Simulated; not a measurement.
# Sm3Pt3Mg3, PBE: a self-consistent calculation at fixed positions

Program: an electronic-structure code (development build), plane waves with its own PAW datasets. The cell is strained, with displaced atoms. It was generated, and needn't be a real material.

## Input

Lengths are in Å, energies in eV and positions fractional. Keys for the starting density, mixing and convergence are left out.

```yaml
crystal:
  lattice:
    - [3.720061, 6.53663, -0.026101]
    - [-3.83476, 6.602851, -0.030015]
    - [0.002156, -0.017848, 4.160787]
  atoms:
    - { symbol: Sm, position: [0.452383, 0.561573, 0.929951] }
    - { symbol: Sm, position: [0.595824, 0.995379, 0.995605] }
    - { symbol: Sm, position: [0.976694, 0.417148, 0.98205] }
    - { symbol: Pt, position: [0.034608, 0.983937, 0.023613] }
    - { symbol: Mg, position: [0.783574, 0.252552, 0.566866] }
    - { symbol: Mg, position: [0.264222, 0.987707, 0.522625] }
    - { symbol: Mg, position: [0.015288, 0.724839, 0.489911] }
    - { symbol: Pt, position: [0.350466, 0.343096, 0.427153] }
    - { symbol: Pt, position: [0.646948, 0.68129, 0.494545] }
kpoints:
  mp_grid: { grid: [3, 3, 4], shift: [0.0, 0.5, 0.0] }
magnetization:
  spin_polarized: false
scf:
  occupations: { method: fermi_dirac, width: 0.0148 }
  lower_state_search: "off"
hamiltonian:
  pseudopotentials: { kind: paw }
  xc: pbe
basis:
  ecutwfc: 420
```

## Result

- Free energy: -68066.1061 eV per cell, -7562.9007 eV per atom (its zero depends on the PAW datasets)
- Energy extrapolated to zero smearing: -68066.0812 eV per cell
- Valence electrons: 132
- k-points at the start of the run: 19
- Spin: not polarised

Electrons near each atom are the smooth valence density's integral over a sphere (radii in Å: Sm 1.40, Pt 1.40, Mg 1.40). The spheres may overlap, only waves up to 11 Å⁻¹ are summed, and the values aren't ionic charges.

| Atom | Electrons |
|---|---|
| Sm 1 | 13.78 |
| Sm 2 | 13.68 |
| Sm 3 | 13.72 |
| Pt 4 | 16.94 |
| Mg 5 | 9.09 |
| Mg 6 | 9.11 |
| Mg 7 | 8.99 |
| Pt 8 | 16.93 |
| Pt 9 | 17.04 |

Long-wave Fourier components of the smooth valence density, as its integral over the cell times exp(-iG·r), in electrons:

| h k l | d, Å | Re | Im |
|---|---|---|---|
| 0 1 0 | 6.599 | -3.01 | 2.18 |
| 1 1 0 | 6.569 | 2.42 | -5.31 |
| 1 0 0 | 6.500 | -4.17 | 1.03 |
| 0 0 1 | 4.161 | -3.52 | 1.68 |
| 1 2 0 | 3.818 | 15.4 | -1.09 |
| 1 -1 0 | 3.777 | 17.0 | 1.02 |
| 2 1 0 | 3.760 | 20.0 | -9.59 |
| 1 1 -1 | 3.529 | 0.85 | -7.40 |
| 0 1 -1 | 3.528 | 12.0 | -0.96 |
| 0 1 1 | 3.511 | 8.83 | -5.26 |
| 1 0 -1 | 3.510 | 16.3 | 3.71 |
| 1 1 1 | 3.501 | 16.4 | 5.50 |
| 1 0 1 | 3.499 | 5.11 | 0.91 |
| 0 2 0 | 3.299 | 13.2 | 5.49 |

This state isn't known to be the ground state.
